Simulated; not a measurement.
# K4P4Na2In2, a composed functional: a self-consistent calculation at fixed positions

Program: an electronic-structure code (development build), plane waves with its own PAW datasets. The cell is disordered. It was generated, and needn't be a real material.

## Input

Lengths are in Å, energies in eV and positions fractional. Keys for the starting density, mixing and convergence are left out.

```yaml
crystal:
  lattice:
    - [7.294976, 1.760223, -0.187582]
    - [-0.446059, 6.69004, -0.136976]
    - [-2.01361, -0.702165, 6.947977]
  atoms:
    - { symbol: K, position: [0.325172, 0.423526, 0.614473] }
    - { symbol: K, position: [0.787505, 0.498223, 0.938732] }
    - { symbol: K, position: [0.966183, 0.832295, 0.344896] }
    - { symbol: K, position: [0.47842, 0.979095, 0.903771] }
    - { symbol: P, position: [0.868402, 0.496879, 0.529399] }
    - { symbol: P, position: [0.58649, 0.712888, 0.568583] }
    - { symbol: P, position: [0.010353, 0.261124, 0.29284] }
    - { symbol: P, position: [0.514354, 0.659416, 0.185758] }
    - { symbol: Na, position: [0.822605, 0.036692, 0.719762] }
    - { symbol: Na, position: [0.271357, 0.370096, 0.131557] }
    - { symbol: In, position: [0.348817, 0.996131, 0.353509] }
    - { symbol: In, position: [0.151212, 0.792118, 0.996231] }
kpoints:
  mp_grid: { grid: [3, 3, 3], shift: [0.0, 0.0, 0.0] }
magnetization:
  spin_polarized: false
scf:
  occupations: { method: fermi_dirac }
  lower_state_search: "off"
hamiltonian:
  pseudopotentials: { kind: paw }
  xc:
    exchange: { pbe: { weight: 1.0, kappa: 0.818, mu: 0.2069 } }
    correlation: lda
basis:
  ecutwfc: 420
```

## Result

- Free energy: -23576.2756 eV per cell, -1964.6896 eV per atom (its zero depends on the PAW datasets)
- Energy extrapolated to zero smearing: -23576.1703 eV per cell
- Valence electrons: 100
- k-points at the start of the run: 14
- Spin: not polarised

Electrons near each atom are the smooth valence density's integral over a sphere (radii in Å: K 1.40, P 1.39, Na 1.40, In 1.40). The spheres may overlap, only waves up to 11 Å⁻¹ are summed, and the values aren't ionic charges.

| Atom | Electrons |
|---|---|
| K 1 | 7.90 |
| K 2 | 7.92 |
| K 3 | 7.92 |
| K 4 | 7.90 |
| P 5 | 4.27 |
| P 6 | 4.43 |
| P 7 | 4.33 |
| P 8 | 4.37 |
| Na 9 | 8.25 |
| Na 10 | 8.37 |
| In 11 | 11.57 |
| In 12 | 11.55 |

Long-wave Fourier components of the smooth valence density, as its integral over the cell times exp(-iG·r), in electrons:

| h k l | d, Å | Re | Im |
|---|---|---|---|
| 1 0 0 | 7.045 | 0.18 | -13.0 |
| 0 0 1 | 6.888 | 4.50 | -6.39 |
| 0 1 0 | 6.602 | 5.92 | 10.9 |
| 1 0 -1 | 5.908 | 18.6 | -1.62 |
| 1 1 0 | 5.215 | -4.68 | -1.18 |
| 0 1 -1 | 4.882 | -4.87 | 6.73 |
| 1 1 -1 | 4.811 | 13.2 | -4.88 |
| 0 1 1 | 4.658 | -1.54 | 3.86 |
| 1 -1 0 | 4.498 | -0.77 | -5.41 |
| 1 0 1 | 4.311 | -15.2 | -6.78 |
| 1 -1 -1 | 4.083 | -1.50 | -2.71 |
| 1 1 1 | 3.715 | -2.86 | 5.06 |
| 2 0 -1 | 3.615 | -5.45 | -8.03 |
| 1 0 -2 | 3.551 | 4.71 | -8.26 |

This state isn't known to be the ground state.
